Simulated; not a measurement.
# Sm3Pd3Tl3, PBE: a self-consistent calculation at fixed positions

Program: an electronic-structure code (development build), plane waves with its own PAW datasets. The cell is strained, with displaced atoms. It was generated, and needn't be a real material.

## Input

Lengths are in Å, energies in eV and positions fractional. Keys for the starting density, mixing and convergence are left out.

```yaml
crystal:
  lattice:
    - [7.888531, 0.021844, -0.018749]
    - [-3.925348, 6.823947, 0.035252]
    - [-0.00925, 0.014743, 3.910102]
  atoms:
    - { symbol: Sm, position: [0.586889, 0.998598, 0.501097], spin: 5.0 }
    - { symbol: Sm, position: [0.419022, 0.427521, 0.496299], spin: -5.0 }
    - { symbol: Sm, position: [0.984691, 0.576789, 0.481232], spin: 5.0 }
    - { symbol: Pd, position: [0.9909, 0.994762, 0.519266], spin: -1.0 }
    - { symbol: Tl, position: [0.243963, 0.979605, 0.013545] }
    - { symbol: Tl, position: [0.762195, 0.757092, 0.009858] }
    - { symbol: Tl, position: [0.004525, 0.23829, 0.006341] }
    - { symbol: Pd, position: [0.333383, 0.660784, 0.996278], spin: 1.0 }
    - { symbol: Pd, position: [0.666455, 0.330132, 0.010119], spin: -1.0 }
kpoints:
  mp_grid: { grid: [3, 3, 5], shift: [0.0, 0.0, 0.5] }
magnetization:
  spin_polarized: true
scf:
  occupations: { method: gaussian, width: 0.0408 }
hamiltonian:
  pseudopotentials: { kind: paw }
  xc: pbe
basis:
  ecutwfc: 420
```

## Result

- Free energy: -79989.3716 eV per cell, -8887.7080 eV per atom (its zero depends on the PAW datasets)
- Energy extrapolated to zero smearing: -79989.3587 eV per cell
- Valence electrons: 141
- k-points at the start of the run: 23
- Spin: collinear
- Total spin moment of the cell: about 5.8 μB

Electrons near each atom are the smooth valence density's integral over a sphere (radii in Å: Sm 1.40, Pd 1.40, Tl 1.40). The spheres may overlap, only waves up to 11 Å⁻¹ are summed, and the values aren't ionic charges. The spin moments are the program's own, from other spheres that don't overlap.

| Atom | Electrons | Spin moment, μB |
|---|---|---|
| Sm 1 | 13.75 | 5.58 |
| Sm 2 | 13.75 | -5.56 |
| Sm 3 | 13.75 | 5.56 |
| Pd 4 | 17.44 | 0.00 |
| Tl 5 | 11.40 | 0.00 |
| Tl 6 | 11.46 | 0.01 |
| Tl 7 | 11.43 | 0.00 |
| Pd 8 | 17.29 | -0.01 |
| Pd 9 | 17.28 | -0.02 |

Long-wave Fourier components of the smooth valence density, as its integral over the cell times exp(-iG·r), in electrons:

| h k l | d, Å | Re | Im |
|---|---|---|---|
| 1 0 0 | 6.849 | 2.40 | 2.37 |
| 0 1 0 | 6.835 | 1.44 | 1.99 |
| 1 -1 0 | 6.816 | 2.16 | 0.94 |
| 1 1 0 | 3.955 | 21.6 | 4.16 |
| 2 -1 0 | 3.944 | 22.2 | -3.90 |
| 1 -2 0 | 3.936 | 17.3 | 1.91 |
| 0 0 1 | 3.910 | 7.93 | -1.99 |
| 2 0 0 | 3.424 | 11.4 | 3.13 |
| 0 2 0 | 3.417 | 13.7 | 1.52 |
| 2 -2 0 | 3.408 | 9.97 | 5.12 |
| 0 1 1 | 3.405 | -9.81 | 2.31 |
| 1 -1 -1 | 3.403 | -8.71 | -2.59 |
| 1 0 -1 | 3.396 | -10.3 | -2.66 |
| 1 0 1 | 3.395 | -8.95 | -1.79 |

This state isn't known to be the ground state. An open f shell has many self-consistent states, and a run often ends in a higher one.
